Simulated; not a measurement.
# Os4Si4Gd2, r2SCAN: a self-consistent calculation at fixed positions

Program: an electronic-structure code (development build), plane waves with its own PAW datasets. The cell is a known structure type with other elements put in, at an estimated volume. It was generated, and needn't be a real material.

## Input

Lengths are in Å, energies in eV and positions fractional. Keys for the starting density, mixing and convergence are left out.

```yaml
crystal:
  lattice:
    - [4.18987162, 4.18987162, 0.0]
    - [6.28480693, 2.09493531, -5.01891603]
    - [2.09493531, 6.28480693, -5.01891603]
  atoms:
    - { symbol: Os, position: [0.25, 0.0, 0.5] }
    - { symbol: Os, position: [0.75, 0.5, 0.0] }
    - { symbol: Os, position: [0.25, 0.5, 0.0] }
    - { symbol: Os, position: [0.75, 0.0, 0.5] }
    - { symbol: Si, position: [0.25, 0.125, 0.125] }
    - { symbol: Si, position: [0.75, 0.625, 0.625] }
    - { symbol: Si, position: [0.25, 0.375, 0.375] }
    - { symbol: Si, position: [0.75, 0.875, 0.875] }
    - { symbol: Gd, position: [0.0, 0.0, 0.0] }
    - { symbol: Gd, position: [0.5, 0.5, 0.5] }
kpoints:
  mp_grid: { grid: [5, 4, 4], shift: [0.0, 0.5, 0.5] }
magnetization:
  spin_polarized: true
scf:
  occupations: { method: fermi_dirac }
hamiltonian:
  pseudopotentials: { kind: paw }
  xc: r2scan
basis:
  ecutwfc: 500
```

## Result

- Free energy: -66846.6077 eV per cell, -6684.6608 eV per atom (its zero depends on the PAW datasets)
- Energy extrapolated to zero smearing: -66846.5202 eV per cell
- Valence electrons: 116
- k-points at the start of the run: 26
- Spin: collinear
- Total spin moment of the cell: about 14.3 μB

Electrons near each atom are the smooth valence density's integral over a sphere (radii in Å: Os 1.40, Si 1.40, Gd 1.40). The spheres may overlap, only waves up to 11 Å⁻¹ are summed, and the values aren't ionic charges. The spin moments are the program's own, from other spheres that don't overlap.

| Atom | Electrons | Spin moment, μB |
|---|---|---|
| Os 1 | 15.04 | -0.03 |
| Os 2 | 15.04 | -0.03 |
| Os 3 | 15.04 | -0.03 |
| Os 4 | 15.04 | -0.03 |
| Si 5 | 3.92 | -0.01 |
| Si 6 | 3.92 | -0.01 |
| Si 7 | 3.92 | -0.01 |
| Si 8 | 3.92 | -0.01 |
| Gd 9 | 15.63 | 7.09 |
| Gd 10 | 15.63 | 7.09 |

Long-wave Fourier components of the smooth valence density, as its integral over the cell times exp(-iG·r), in electrons:

| h k l | d, Å | Re | Im |
|---|---|---|---|
| 0 1 1 | 5.019 | -23.5 | 0.00 |
| 1 0 1 | 3.867 | 19.7 | 0.00 |
| 1 1 0 | 3.867 | 19.7 | 0.00 |
| 1 1 2 | 3.867 | 19.7 | 0.00 |
| 1 2 1 | 3.867 | 19.7 | 0.00 |
| 0 1 -1 | 2.963 | -11.4 | 0.00 |
| 2 2 2 | 2.963 | -11.4 | 0.00 |
| 1 0 -1 | 2.615 | 20.1 | 0.00 |
| 1 2 3 | 2.615 | 20.1 | 0.00 |
| 1 3 2 | 2.615 | 20.1 | 0.00 |
| 1 -1 0 | 2.615 | 20.1 | 0.00 |
| 0 2 0 | 2.551 | 47.7 | 0.00 |
| 0 0 2 | 2.551 | 47.7 | 0.00 |
| 2 1 1 | 2.551 | 47.7 | 0.00 |

This state isn't known to be the ground state.
